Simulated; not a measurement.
# Ga2B2O6, PBE: a self-consistent calculation at fixed positions

Program: an electronic-structure code (development build), plane waves with its own PAW datasets. The cell is disordered. It was generated, and needn't be a real material.

## Input

Lengths are in Å, energies in eV and positions fractional. Keys for the starting density, mixing and convergence are left out.

```yaml
crystal:
  lattice:
    - [4.023534, 0.56894, -0.065916]
    - [0.129773, 4.744059, 0.938086]
    - [-0.323202, -0.036117, 4.667447]
  atoms:
    - { symbol: Ga, position: [0.591778, 0.000371, 0.158022] }
    - { symbol: Ga, position: [0.204546, 0.791314, 0.533363] }
    - { symbol: B, position: [0.613336, 0.401895, 0.78956] }
    - { symbol: B, position: [0.684884, 0.979223, 0.671089] }
    - { symbol: O, position: [0.099335, 0.834251, 0.987661] }
    - { symbol: O, position: [0.455908, 0.545288, 0.138434] }
    - { symbol: O, position: [0.906414, 0.23719, 0.406938] }
    - { symbol: O, position: [0.352002, 0.307188, 0.45743] }
    - { symbol: O, position: [0.900679, 0.522212, 0.08685] }
    - { symbol: O, position: [0.081801, 0.220878, 0.928551] }
kpoints:
  mp_grid: { grid: [5, 4, 4], shift: [0.0, 0.0, 0.0] }
magnetization:
  spin_polarized: false
scf:
  occupations: { method: fermi_dirac }
  lower_state_search: "off"
hamiltonian:
  pseudopotentials: { kind: paw }
  xc: pbe
basis:
  ecutwfc: 420
```

## Result

- Free energy: -11255.6494 eV per cell, -1125.5649 eV per atom (its zero depends on the PAW datasets)
- Energy extrapolated to zero smearing: -11255.5680 eV per cell
- Valence electrons: 68
- k-points at the start of the run: 42
- Spin: not polarised

Electrons near each atom are the smooth valence density's integral over a sphere (radii in Å: Ga 1.40, B 1.15, O 0.95). The spheres may overlap, only waves up to 11 Å⁻¹ are summed, and the values aren't ionic charges.

| Atom | Electrons |
|---|---|
| Ga 1 | 12.08 |
| Ga 2 | 12.02 |
| B 3 | 2.37 |
| B 4 | 2.55 |
| O 5 | 5.48 |
| O 6 | 5.43 |
| O 7 | 5.48 |
| O 8 | 5.44 |
| O 9 | 5.42 |
| O 10 | 5.46 |

Long-wave Fourier components of the smooth valence density, as its integral over the cell times exp(-iG·r), in electrons:

| h k l | d, Å | Re | Im |
|---|---|---|---|
| 0 1 0 | 4.677 | 6.07 | 0.95 |
| 0 0 1 | 4.566 | 3.11 | -11.2 |
| 1 0 0 | 3.983 | 1.03 | -6.48 |
| 0 1 1 | 3.655 | -2.70 | -0.97 |
| 1 1 0 | 3.344 | 5.75 | 2.11 |
| 1 0 -1 | 3.195 | -6.10 | 1.72 |
| 0 1 -1 | 2.981 | 1.64 | 0.70 |
| 1 0 1 | 2.839 | 6.07 | 16.1 |
| 1 -1 0 | 2.794 | -9.91 | 1.36 |
| 1 1 1 | 2.757 | -6.90 | 3.79 |
| 1 1 -1 | 2.643 | -12.4 | -7.72 |
| 1 -1 -1 | 2.634 | -2.55 | -2.37 |
| 0 2 0 | 2.339 | -3.03 | 5.28 |
| 0 0 2 | 2.283 | 13.9 | -8.54 |

This state isn't known to be the ground state.
